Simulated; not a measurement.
# Ge4Ru2Tb4, r2SCAN: a self-consistent calculation at fixed positions

Program: an electronic-structure code (development build), plane waves with its own PAW datasets. The cell matches entry 1525704 of the Crystallography Open Database, at 0.975 times its volume per atom.

## Input

Lengths are in Å, energies in eV and positions fractional. Keys for the starting density, mixing and convergence are left out.

```yaml
crystal:
  lattice:
    - [0.0, 4.235625, 0.0]
    - [5.343737, -2.117812, 0.0]
    - [-0.536441, 2.117812, -8.879046]
  atoms:
    - { symbol: Ge, position: [0.1442, 0.2288, 0.9404] }
    - { symbol: Ge, position: [0.8558, 0.7712, 0.0596] }
    - { symbol: Ru, position: [0.7728, 0.4146, 0.869] }
    - { symbol: Ru, position: [0.2272, 0.5854, 0.131] }
    - { symbol: Tb, position: [0.3138, 0.242, 0.6144] }
    - { symbol: Tb, position: [0.6862, 0.758, 0.3856] }
    - { symbol: Tb, position: [0.5027, 0.8313, 0.8259] }
    - { symbol: Tb, position: [0.4973, 0.1687, 0.1741] }
    - { symbol: Ge, position: [0.0056, 0.639, 0.6278] }
    - { symbol: Ge, position: [0.9944, 0.361, 0.3722] }
kpoints:
  mp_grid: { grid: [5, 4, 2], shift: [0.0, 0.0, 0.5] }
magnetization:
  spin_polarized: false
scf:
  occupations: { method: fermi_dirac }
  lower_state_search: standard
hamiltonian:
  pseudopotentials: { kind: paw }
  xc: r2scan
basis:
  ecutwfc: 500
```

## Result

- Free energy: -68806.1749 eV per cell, -6880.6175 eV per atom (its zero depends on the PAW datasets)
- Energy extrapolated to zero smearing: -68805.9375 eV per cell
- Valence electrons: 164
- k-points at the start of the run: 20
- Spin: not polarised

Electrons near each atom are the smooth valence density's integral over a sphere (radii in Å: Ge 1.40, Ru 1.40, Tb 1.40). The spheres may overlap, only waves up to 11 Å⁻¹ are summed, and the values aren't ionic charges.

| Atom | Electrons |
|---|---|
| Ge 1 | 13.42 |
| Ge 2 | 13.42 |
| Ru 3 | 15.40 |
| Ru 4 | 15.40 |
| Tb 5 | 16.84 |
| Tb 6 | 16.84 |
| Tb 7 | 16.88 |
| Tb 8 | 16.88 |
| Ge 9 | 13.23 |
| Ge 10 | 13.23 |

Long-wave Fourier components of the smooth valence density, as its integral over the cell times exp(-iG·r), in electrons:

| h k l | d, Å | Re | Im |
|---|---|---|---|
| 0 0 1 | 8.879 | 16.4 | 0.00 |
| 0 1 0 | 5.334 | -19.0 | 0.00 |
| 0 1 -1 | 4.699 | 2.40 | 0.00 |
| 0 1 1 | 4.455 | 5.69 | 0.00 |
| 0 0 2 | 4.439 | 1.01 | 0.00 |
| 1 0 0 | 3.862 | 0.92 | 0.00 |
| 1 -1 1 | 3.862 | 0.92 | 0.00 |
| 1 0 1 | 3.825 | 1.06 | 0.00 |
| 1 -1 0 | 3.825 | 1.05 | 0.00 |
| 0 1 -2 | 3.518 | -0.98 | 0.00 |
| 0 1 2 | 3.315 | -4.86 | 0.00 |
| 1 0 -1 | 3.312 | -10.4 | 0.00 |
| 1 -1 2 | 3.312 | -10.4 | 0.00 |
| 1 0 2 | 3.245 | -12.0 | 0.00 |

This state isn't known to be the ground state.
